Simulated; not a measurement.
# Mo2Rh6, PBE: a self-consistent calculation at fixed positions

Program: an electronic-structure code (development build), plane waves with its own PAW datasets. The cell is strained, with displaced atoms. It was generated, and needn't be a real material.

## Input

Lengths are in Å, energies in eV and positions fractional. Keys for the starting density, mixing and convergence are left out.

```yaml
crystal:
  lattice:
    - [2.876468, 4.600433, 0.188975]
    - [-2.598548, 4.439975, 0.178153]
    - [0.008628, 0.168995, 4.048191]
  atoms:
    - { symbol: Mo, position: [0.330277, 0.356142, 0.246695] }
    - { symbol: Mo, position: [0.682227, 0.670321, 0.773987] }
    - { symbol: Rh, position: [0.89511, 0.783372, 0.302278] }
    - { symbol: Rh, position: [0.175961, 0.664051, 0.704729] }
    - { symbol: Rh, position: [0.332582, 0.841781, 0.259514] }
    - { symbol: Rh, position: [0.132678, 0.18879, 0.739349] }
    - { symbol: Rh, position: [0.830129, 0.326055, 0.221324] }
    - { symbol: Rh, position: [0.643294, 0.207501, 0.804899] }
kpoints:
  mp_grid: { grid: [4, 4, 5], shift: [0.0, 0.5, 0.5] }
magnetization:
  spin_polarized: false
scf:
  occupations: { method: fermi_dirac, width: 0.0154 }
  lower_state_search: "off"
hamiltonian:
  pseudopotentials: { kind: paw }
  xc: pbe
basis:
  ecutwfc: 420
```

## Result

- Free energy: -48324.1607 eV per cell, -6040.5201 eV per atom (its zero depends on the PAW datasets)
- Energy extrapolated to zero smearing: -48324.1580 eV per cell
- Valence electrons: 130
- k-points at the start of the run: 40
- Spin: not polarised

Electrons near each atom are the smooth valence density's integral over a sphere (radii in Å: Mo 1.40, Rh 1.40). The spheres may overlap, only waves up to 11 Å⁻¹ are summed, and the values aren't ionic charges.

| Atom | Electrons |
|---|---|
| Mo 1 | 13.53 |
| Mo 2 | 13.32 |
| Rh 3 | 17.25 |
| Rh 4 | 17.44 |
| Rh 5 | 17.04 |
| Rh 6 | 16.98 |
| Rh 7 | 17.17 |
| Rh 8 | 17.09 |

Long-wave Fourier components of the smooth valence density, as its integral over the cell times exp(-iG·r), in electrons:

| h k l | d, Å | Re | Im |
|---|---|---|---|
| 1 0 0 | 4.803 | 8.14 | -2.86 |
| 0 1 0 | 4.554 | -5.95 | -0.49 |
| 1 1 0 | 4.503 | 6.97 | 0.31 |
| 0 0 1 | 4.038 | -1.07 | -0.51 |
| 1 0 1 | 3.160 | -4.84 | 5.68 |
| 1 1 1 | 3.137 | -0.63 | -5.20 |
| 0 1 1 | 3.085 | 7.33 | -11.0 |
| 1 0 -1 | 3.026 | -7.83 | 8.86 |
| 0 1 -1 | 2.962 | -7.95 | -9.49 |
| 1 1 -1 | 2.891 | 5.45 | -2.72 |
| 1 -1 0 | 2.734 | -7.97 | -5.84 |
| 2 1 0 | 2.700 | -4.60 | -0.70 |
| 1 2 0 | 2.567 | -6.21 | -9.29 |
| 2 0 0 | 2.401 | -21.6 | -0.26 |

This state isn't known to be the ground state.
